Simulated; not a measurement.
# Au2Y, a composed functional: a self-consistent calculation at fixed positions

Program: an electronic-structure code (development build), plane waves with its own PAW datasets. The cell is a known structure type with other elements put in, at an estimated volume. It was generated, and needn't be a real material.

## Input

Lengths are in Å, energies in eV and positions fractional. Keys for the starting density, mixing and convergence are left out.

```yaml
crystal:
  lattice:
    - [0.0, 4.317809, 0.0]
    - [4.317809, 0.0, 0.0]
    - [2.158904, 2.158904, -5.246782]
  atoms:
    - { symbol: Au, position: [0.75, 0.25, 0.5] }
    - { symbol: Au, position: [0.25, 0.75, 0.5] }
    - { symbol: "Y", position: [0.0, 0.0, 0.0] }
kpoints:
  mp_grid: { grid: [5, 5, 4], shift: [0.0, 0.0, 0.0] }
magnetization:
  spin_polarized: false
scf:
  occupations: { method: gaussian, width: 0.011 }
  lower_state_search: "off"
hamiltonian:
  pseudopotentials: { kind: paw }
  xc: { exchange: rpbe, correlation: pbe }
basis:
  ecutwfc: 420
```

## Result

- Free energy: -30182.9889 eV per cell, -10060.9963 eV per atom (its zero depends on the PAW datasets)
- Energy extrapolated to zero smearing: -30182.9888 eV per cell
- Valence electrons: 49
- k-points at the start of the run: 33
- Spin: not polarised

Electrons near each atom are the smooth valence density's integral over a sphere (radii in Å: Au 1.40, Y 1.40). The spheres may overlap, only waves up to 11 Å⁻¹ are summed, and the values aren't ionic charges.

| Atom | Electrons |
|---|---|
| Au 1 | 17.66 |
| Au 2 | 17.66 |
| Y 3 | 8.56 |

Long-wave Fourier components of the smooth valence density, as its integral over the cell times exp(-iG·r), in electrons:

| h k l | d, Å | Re | Im |
|---|---|---|---|
| 0 0 1 | 5.247 | -24.2 | 0.00 |
| 0 1 1 | 3.993 | 6.66 | 0.00 |
| 1 0 1 | 3.993 | 6.66 | 0.00 |
| 0 1 0 | 3.993 | 6.66 | 0.00 |
| 1 0 0 | 3.993 | 6.66 | 0.00 |
| 1 1 1 | 3.053 | -18.5 | 0.00 |
| 1 -1 0 | 3.053 | -18.5 | 0.00 |
| 0 1 2 | 2.718 | 4.60 | 0.00 |
| 1 0 2 | 2.718 | 4.60 | 0.00 |
| 0 1 -1 | 2.718 | 4.60 | 0.00 |
| 1 0 -1 | 2.718 | 4.60 | 0.00 |
| 1 1 2 | 2.639 | 25.1 | 0.00 |
| 1 1 0 | 2.639 | 25.1 | 0.00 |
| 1 -1 1 | 2.639 | 25.0 | 0.00 |

This state isn't known to be the ground state.
